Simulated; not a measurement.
# Tl2F4Al2, PBE: a self-consistent calculation at fixed positions

Program: an electronic-structure code (development build), plane waves with its own PAW datasets. The cell is a known structure type with other elements put in, at an estimated volume. It was generated, and needn't be a real material.

## Input

Lengths are in Å, energies in eV and positions fractional. Keys for the starting density, mixing and convergence are left out.

```yaml
crystal:
  lattice:
    - [0.0, 0.0, 5.595728]
    - [3.596748, -3.596748, 2.797864]
    - [3.596748, 3.596748, -2.797864]
  atoms:
    - { symbol: Tl, position: [0.25, 0.0, 0.0] }
    - { symbol: Tl, position: [0.75, 0.0, 0.0] }
    - { symbol: F, position: [0.6667, 0.5, 0.8334] }
    - { symbol: F, position: [0.1667, 0.1666, 0.5] }
    - { symbol: F, position: [0.3333, 0.5, 0.1666] }
    - { symbol: F, position: [0.8333, 0.8334, 0.5] }
    - { symbol: Al, position: [0.75, 0.5, 0.5] }
    - { symbol: Al, position: [0.25, 0.5, 0.5] }
kpoints:
  mp_grid: { grid: [4, 4, 4], shift: [0.0, 0.0, 0.0] }
magnetization:
  spin_polarized: false
scf:
  occupations: { method: cold, width: 0.0377 }
  lower_state_search: "off"
hamiltonian:
  pseudopotentials: { kind: paw }
  xc: pbe
basis:
  ecutwfc: 420
```

## Result

- Free energy: -27196.2070 eV per cell, -3399.5259 eV per atom (its zero depends on the PAW datasets)
- Energy extrapolated to zero smearing: -27196.2067 eV per cell
- Valence electrons: 60
- k-points at the start of the run: 13
- Spin: not polarised

Electrons near each atom are the smooth valence density's integral over a sphere (radii in Å: Tl 1.40, F 0.96, Al 1.40). The spheres may overlap, only waves up to 11 Å⁻¹ are summed, and the values aren't ionic charges.

| Atom | Electrons |
|---|---|
| Tl 1 | 11.28 |
| Tl 2 | 11.28 |
| F 3 | 6.65 |
| F 4 | 6.65 |
| F 5 | 6.65 |
| F 6 | 6.65 |
| Al 7 | 1.84 |
| Al 8 | 1.84 |

Long-wave Fourier components of the smooth valence density, as its integral over the cell times exp(-iG·r), in electrons:

| h k l | d, Å | Re | Im |
|---|---|---|---|
| 0 0 1 | 5.087 | 10.7 | 0.00 |
| 0 1 0 | 5.087 | 10.7 | 0.00 |
| 0 1 1 | 3.597 | 6.18 | 0.00 |
| 0 1 -1 | 3.597 | 6.18 | 0.00 |
| 2 1 -1 | 2.798 | 8.10 | 0.00 |
| 1 0 1 | 2.789 | -15.8 | 0.00 |
| 1 0 -2 | 2.789 | 15.8 | 0.00 |
| 1 1 1 | 2.789 | 15.8 | 0.00 |
| 1 1 -2 | 2.789 | -15.8 | 0.00 |
| 1 2 0 | 2.789 | -15.8 | 0.00 |
| 1 2 -1 | 2.789 | 15.8 | 0.00 |
| 1 -1 0 | 2.789 | 15.8 | 0.00 |
| 1 -1 -1 | 2.789 | -15.8 | 0.00 |
| 0 0 2 | 2.543 | 16.8 | 0.00 |

This state isn't known to be the ground state.
